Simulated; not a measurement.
# NaSc3Be2F8, r2SCAN: a self-consistent calculation at fixed positions

Program: an electronic-structure code (development build), plane waves with its own PAW datasets. The cell is a known structure type with other elements put in, then strained and with its atoms displaced. It was generated, and needn't be a real material.

## Input

Lengths are in Å, energies in eV and positions fractional. Keys for the starting density, mixing and convergence are left out.

```yaml
crystal:
  lattice:
    - [5.320329, 0.05902, -0.071484]
    - [-2.609052, 4.596047, 0.071034]
    - [-0.093047, 0.053044, 6.831749]
  atoms:
    - { symbol: Na, position: [0.998411, 0.994966, 0.005239] }
    - { symbol: Sc, position: [0.973677, 0.984848, 0.484517] }
    - { symbol: Sc, position: [0.32743, 0.666949, 0.148285] }
    - { symbol: Sc, position: [0.666264, 0.329588, 0.862867] }
    - { symbol: Be, position: [0.328663, 0.671302, 0.742684] }
    - { symbol: Be, position: [0.671384, 0.328729, 0.268213] }
    - { symbol: F, position: [0.324377, 0.671165, 0.546631] }
    - { symbol: F, position: [0.646281, 0.315735, 0.463302] }
    - { symbol: F, position: [0.197087, 0.823006, 0.826272] }
    - { symbol: F, position: [0.17355, 0.364052, 0.82722] }
    - { symbol: F, position: [0.641436, 0.819775, 0.81915] }
    - { symbol: F, position: [0.82793, 0.189777, 0.157118] }
    - { symbol: F, position: [0.366928, 0.187652, 0.181613] }
    - { symbol: F, position: [0.824164, 0.627372, 0.164039] }
kpoints:
  mp_grid: { grid: [4, 4, 3], shift: [0.0, 0.0, 0.0] }
magnetization:
  spin_polarized: false
scf:
  occupations: { method: fermi_dirac, width: 0.0397 }
  lower_state_search: "off"
hamiltonian:
  pseudopotentials: { kind: paw }
  xc: r2scan
basis:
  ecutwfc: 500
```

## Result

- Free energy: -14583.4587 eV per cell, -1041.6756 eV per atom (its zero depends on the PAW datasets)
- Energy extrapolated to zero smearing: -14583.4317 eV per cell
- Valence electrons: 102
- k-points at the start of the run: 26
- Spin: not polarised

Electrons near each atom are the smooth valence density's integral over a sphere (radii in Å: Na 1.40, Sc 1.40, Be 1.31, F 0.96). The spheres may overlap, only waves up to 11 Å⁻¹ are summed, and the values aren't ionic charges.

| Atom | Electrons |
|---|---|
| Na 1 | 9.20 |
| Sc 2 | 9.34 |
| Sc 3 | 9.46 |
| Sc 4 | 9.45 |
| Be 5 | 8.27 |
| Be 6 | 7.39 |
| F 7 | 6.86 |
| F 8 | 6.85 |
| F 9 | 6.85 |
| F 10 | 6.82 |
| F 11 | 6.82 |
| F 12 | 6.83 |
| F 13 | 6.82 |
| F 14 | 6.83 |

Long-wave Fourier components of the smooth valence density, as its integral over the cell times exp(-iG·r), in electrons:

| h k l | d, Å | Re | Im |
|---|---|---|---|
| 0 0 1 | 6.829 | 16.3 | -0.71 |
| 1 0 0 | 4.655 | 2.55 | 0.54 |
| 0 1 0 | 4.624 | 2.81 | 0.30 |
| 1 -1 0 | 4.566 | 0.64 | 0.33 |
| 1 0 -1 | 3.876 | -1.08 | 1.38 |
| 0 1 1 | 3.857 | -4.74 | -1.31 |
| 1 -1 -1 | 3.852 | 7.15 | 0.91 |
| 1 0 1 | 3.818 | 7.96 | -0.90 |
| 0 1 -1 | 3.801 | 6.66 | -0.93 |
| 1 -1 1 | 3.742 | -4.63 | -1.69 |
| 0 0 2 | 3.415 | 0.49 | -0.22 |
| 1 -1 -2 | 2.776 | 2.50 | -2.27 |
| 1 0 -2 | 2.775 | 13.7 | 3.53 |
| 0 1 2 | 2.768 | 14.6 | 1.18 |

This state isn't known to be the ground state.
